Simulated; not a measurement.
# Nd4Au2P4O2, a composed functional +U: a self-consistent calculation at fixed positions

Program: an electronic-structure code (development build), plane waves with its own PAW datasets. The cell is disordered. It was generated, and needn't be a real material.

## Input

Lengths are in Å, energies in eV and positions fractional. Keys for the starting density, mixing and convergence are left out.

```yaml
crystal:
  lattice:
    - [6.3179, 0.463774, 0.378255]
    - [0.060257, 6.521349, 0.146876]
    - [-0.403134, 0.165046, 6.340593]
  atoms:
    - { symbol: Nd, position: [0.861499, 0.350821, 0.854275] }
    - { symbol: Nd, position: [0.416153, 0.3155, 0.315437] }
    - { symbol: Nd, position: [0.466256, 0.017184, 0.788715] }
    - { symbol: Nd, position: [0.872317, 0.982538, 0.313621] }
    - { symbol: Au, position: [0.122666, 0.620249, 0.55791] }
    - { symbol: Au, position: [0.246602, 0.73643, 0.110612] }
    - { symbol: P, position: [0.513478, 0.601641, 0.635502] }
    - { symbol: P, position: [0.029159, 0.908894, 0.79699] }
    - { symbol: P, position: [0.790024, 0.556087, 0.249484] }
    - { symbol: P, position: [0.304064, 0.435329, 0.879324] }
    - { symbol: O, position: [0.572301, 0.622635, 0.005753] }
    - { symbol: O, position: [0.966216, 0.344443, 0.448402] }
kpoints:
  mp_grid: { grid: [3, 3, 3], shift: [0.0, 0.0, 0.0] }
magnetization:
  spin_polarized: false
scf:
  occupations: { method: fermi_dirac }
hamiltonian:
  pseudopotentials: { kind: paw }
  xc: { exchange: r2scan, correlation: pbe }
  hubbard:
    projectors: all-electron-ortho-atomic
    sites:
      - { species: Nd, l: f, u_eff: 6.5 }
      - { species: O, l: p, u_eff: 6.15 }
basis:
  ecutwfc: 500
```

## Result

- Free energy: -59852.2349 eV per cell, -4987.6862 eV per atom (its zero depends on the PAW datasets)
- Energy extrapolated to zero smearing: -59852.0906 eV per cell
- Valence electrons: 126
- k-points at the start of the run: 14
- Spin: not polarised

Electrons near each atom are the smooth valence density's integral over a sphere (radii in Å: Nd 1.40, Au 1.40, P 1.39, O 0.95). The spheres may overlap, only waves up to 11 Å⁻¹ are summed, and the values aren't ionic charges.

| Atom | Electrons |
|---|---|
| Nd 1 | 11.56 |
| Nd 2 | 11.67 |
| Nd 3 | 11.65 |
| Nd 4 | 11.60 |
| Au 5 | 17.98 |
| Au 6 | 17.90 |
| P 7 | 4.54 |
| P 8 | 4.50 |
| P 9 | 4.43 |
| P 10 | 4.74 |
| O 11 | 5.70 |
| O 12 | 5.69 |

Eigenvalues of the Hubbard occupation matrices (for one spin):

- Nd 1 4f: 0.00 0.00 0.00 0.01 0.01 0.77 0.99
- Nd 2 4f: 0.00 0.00 0.00 0.00 0.00 0.93 0.95
- Nd 3 4f: 0.00 0.00 0.00 0.00 0.01 0.91 0.97
- Nd 4 4f: 0.00 0.00 0.00 0.00 0.01 0.88 0.99
- O 11 2p: 0.80 0.82 0.89
- O 12 2p: 0.81 0.84 0.89

Long-wave Fourier components of the smooth valence density, as the integral over the cell of the density times exp(-iG·r), in electrons:

| h k l | d, Å | Re | Im |
|---|---|---|---|
| 0 1 0 | 6.493 | -17.1 | 12.5 |
| 0 0 1 | 6.348 | -0.31 | -1.99 |
| 1 0 0 | 6.324 | 6.97 | -16.5 |
| 1 1 0 | 4.733 | 15.5 | 13.5 |
| 0 1 1 | 4.652 | 9.17 | 5.64 |
| 1 0 -1 | 4.493 | -13.4 | 1.63 |
| 1 0 1 | 4.467 | -17.1 | -1.22 |
| 0 1 -1 | 4.434 | 1.70 | 6.98 |
| 1 -1 0 | 4.352 | -24.5 | 3.21 |
| 1 1 1 | 3.852 | 23.5 | -34.0 |
| 1 1 -1 | 3.740 | -0.69 | -5.73 |
| 1 -1 -1 | 3.652 | -2.04 | 14.6 |
| 1 -1 1 | 3.530 | 0.04 | -17.9 |
| 0 2 0 | 3.247 | -1.98 | -2.06 |

A later search on this cell and these settings reached a state 4.3 meV per atom lower, so the state above isn't the ground state. Spin polarisation was switched off, and a magnetic state may lie much lower.
